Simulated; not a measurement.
# OsCl2, HSE06: a self-consistent calculation at fixed positions

Program: an electronic-structure code (development build), plane waves with its own PAW datasets. The system is an isolated atom, molecule or cluster in a periodic box.

## Input

Lengths are in Å, energies in eV and positions fractional. Keys for the starting density, mixing and convergence are left out.

```yaml
crystal:
  lattice:
    - [13.73504, 0.0, 0.0]
    - [0.0, 13.73504, 0.0]
    - [0.0, 0.0, 13.73504]
  atoms:
    - { symbol: Os, position: [0.5, 0.5, 0.5], spin: 2 }
    - { symbol: Cl, position: [0.619197362, 0.619197362, 0.5] }
    - { symbol: Cl, position: [0.380802638, 0.619197362, 0.5] }
kpoints:
  mp_grid: { grid: [1, 1, 1], shift: [0, 0, 0] }
magnetization:
  spin_polarized: true
scf:
  occupations: { method: fermi_dirac }
hamiltonian:
  pseudopotentials: { kind: paw }
  xc: hse06
basis:
  ecutwfc: 420
```

## Result

- Free energy: -13542.4806 eV per cell, -4514.1602 eV per atom (its zero depends on the PAW datasets)
- Energy extrapolated to zero smearing: -13542.4806 eV per cell
- Valence electrons: 30
- k-points at the start of the run: 1
- Spin: collinear
- Total spin moment of the cell: about 4.0 μB

Electrons near each atom are the smooth valence density's integral over a sphere (radii in Å: Os 1.40, Cl 1.28). The spheres may overlap, only waves up to 11 Å⁻¹ are summed, and the values aren't ionic charges. The spin moments are the program's own, from other spheres that don't overlap.

| Atom | Electrons | Spin moment, μB |
|---|---|---|
| Os 1 | 14.30 | 2.44 |
| Cl 2 | 6.20 | 0.16 |
| Cl 3 | 6.20 | 0.16 |

Long-wave Fourier components of the smooth valence density, as its integral over the cell times exp(-iG·r), in electrons:

| h k l | d, Å | Re | Im |
|---|---|---|---|
| 0 0 1 | 13.735 | -29.0 | 0.00 |
| 0 1 0 | 13.735 | -25.4 | 9.53 |
| 1 0 0 | 13.735 | -25.3 | 0.00 |
| 0 1 1 | 9.712 | 24.5 | -9.18 |
| 0 1 -1 | 9.712 | 24.5 | -9.18 |
| 1 0 1 | 9.712 | 24.5 | 0.00 |
| 1 0 -1 | 9.712 | 24.5 | 0.00 |
| 1 1 0 | 9.712 | 21.9 | -6.77 |
| 1 -1 0 | 9.712 | 21.9 | 6.77 |
| 1 1 1 | 7.930 | -21.2 | 6.52 |
| 1 1 -1 | 7.930 | -21.2 | 6.52 |
| 1 -1 1 | 7.930 | -21.2 | -6.52 |
| 1 -1 -1 | 7.930 | -21.2 | -6.52 |
| 0 0 2 | 6.867 | 26.2 | 0.00 |

This state isn't known to be the ground state.
